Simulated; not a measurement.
# AsRh3Dy, PBE: a self-consistent calculation at fixed positions

Program: an electronic-structure code (development build), plane waves with its own PAW datasets. The cell is a known structure type with other elements put in, at an estimated volume. It was generated, and needn't be a real material.

## Input

Lengths are in Å, energies in eV and positions fractional. Keys for the starting density, mixing and convergence are left out.

```yaml
crystal:
  lattice:
    - [4.46491, 0.0, 0.0]
    - [0.0, 4.46491, 0.0]
    - [0.0, 0.0, 4.46491]
  atoms:
    - { symbol: As, position: [0.5, 0.5, 0.5] }
    - { symbol: Rh, position: [0.0, 0.5, 0.5] }
    - { symbol: Rh, position: [0.5, 0.0, 0.5] }
    - { symbol: Rh, position: [0.5, 0.5, 0.0] }
    - { symbol: Dy, position: [0.0, 0.0, 0.0] }
kpoints:
  mp_grid: { grid: [4, 4, 4], shift: [0.0, 0.0, 0.0] }
magnetization:
  spin_polarized: false
scf:
  occupations: { method: methfessel_paxton, width: 0.011 }
  lower_state_search: "off"
hamiltonian:
  pseudopotentials: { kind: paw }
  xc: pbe
basis:
  ecutwfc: 420
```

## Result

- Free energy: -34667.0494 eV per cell, -6933.4099 eV per atom (its zero depends on the PAW datasets)
- Energy extrapolated to zero smearing: -34667.0493 eV per cell
- Valence electrons: 86
- k-points at the start of the run: 10
- Spin: not polarised

Electrons near each atom are the smooth valence density's integral over a sphere (radii in Å: As 1.40, Rh 1.40, Dy 1.40). The spheres may overlap, only waves up to 11 Å⁻¹ are summed, and the values aren't ionic charges.

| Atom | Electrons |
|---|---|
| As 1 | 15.64 |
| Rh 2 | 16.52 |
| Rh 3 | 16.52 |
| Rh 4 | 16.52 |
| Dy 5 | 17.80 |

Long-wave Fourier components of the smooth valence density, as its integral over the cell times exp(-iG·r), in electrons:

| h k l | d, Å | Re | Im |
|---|---|---|---|
| 0 0 1 | 4.465 | -10.1 | 0.00 |
| 0 1 0 | 4.465 | -10.1 | 0.00 |
| 1 0 0 | 4.465 | -10.1 | 0.00 |
| 0 1 1 | 3.157 | 12.2 | 0.00 |
| 0 1 -1 | 3.157 | 12.2 | 0.00 |
| 1 0 1 | 3.157 | 12.2 | 0.00 |
| 1 0 -1 | 3.157 | 12.2 | 0.00 |
| 1 1 0 | 3.157 | 12.2 | 0.00 |
| 1 -1 0 | 3.157 | 12.2 | 0.00 |
| 1 1 1 | 2.578 | 30.1 | 0.00 |
| 1 1 -1 | 2.578 | 30.1 | 0.00 |
| 1 -1 1 | 2.578 | 30.1 | 0.00 |
| 1 -1 -1 | 2.578 | 30.1 | 0.00 |
| 0 0 2 | 2.232 | 41.3 | 0.00 |

A later search on this cell and these settings reached a state 18 meV per atom lower, so the state above isn't the ground state.
